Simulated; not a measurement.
# H2La, PBE: a self-consistent calculation at fixed positions

Program: an electronic-structure code (development build), plane waves with its own PAW datasets. The cell matches entry 1538926 of the Crystallography Open Database, at 0.968 times its volume per atom.

## Input

Lengths are in Å, energies in eV and positions fractional. Keys for the starting density, mixing and convergence are left out.

```yaml
crystal:
  lattice:
    - [0.0, 2.798143, 2.798143]
    - [2.798143, 0.0, 2.798143]
    - [2.798143, 2.798143, 0.0]
  atoms:
    - { symbol: H, position: [0.25, 0.25, 0.25] }
    - { symbol: H, position: [0.75, 0.75, 0.75] }
    - { symbol: La, position: [0.0, 0.0, 0.0] }
kpoints:
  mp_grid: { grid: [6, 6, 6], shift: [0.0, 0.0, 0.0] }
magnetization:
  spin_polarized: false
scf:
  occupations: { method: fermi_dirac }
  lower_state_search: "off"
hamiltonian:
  pseudopotentials: { kind: paw }
  xc: pbe
basis:
  ecutwfc: 420
```

## Result

- Free energy: -6283.7325 eV per cell, -2094.5775 eV per atom (its zero depends on the PAW datasets)
- Energy extrapolated to zero smearing: -6283.7208 eV per cell
- Valence electrons: 13
- k-points at the start of the run: 16
- Spin: not polarised

Electrons near each atom are the smooth valence density's integral over a sphere (radii in Å: H 0.66, La 1.40). The spheres may overlap, only waves up to 11 Å⁻¹ are summed, and the values aren't ionic charges.

| Atom | Electrons |
|---|---|
| H 1 | 0.68 |
| H 2 | 0.68 |
| La 3 | 8.19 |

Long-wave Fourier components of the smooth valence density, as its integral over the cell times exp(-iG·r), in electrons:

| h k l | d, Å | Re | Im |
|---|---|---|---|
| 0 0 1 | 3.231 | 4.46 | 0.00 |
| 0 1 0 | 3.231 | 4.46 | 0.00 |
| 1 0 0 | 3.231 | 4.46 | 0.00 |
| 1 1 1 | 3.231 | 4.46 | 0.00 |
| 0 1 1 | 2.798 | 2.10 | 0.00 |
| 1 0 1 | 2.798 | 2.10 | 0.00 |
| 1 1 0 | 2.798 | 2.10 | 0.00 |
| 0 1 -1 | 1.979 | 2.35 | 0.00 |
| 1 0 -1 | 1.979 | 2.35 | 0.00 |
| 1 1 2 | 1.979 | 2.35 | 0.00 |
| 1 2 1 | 1.979 | 2.35 | 0.00 |
| 1 -1 0 | 1.979 | 2.35 | 0.00 |
| 2 1 1 | 1.979 | 2.35 | 0.00 |
| 0 1 2 | 1.687 | 0.57 | 0.00 |

This state isn't known to be the ground state.
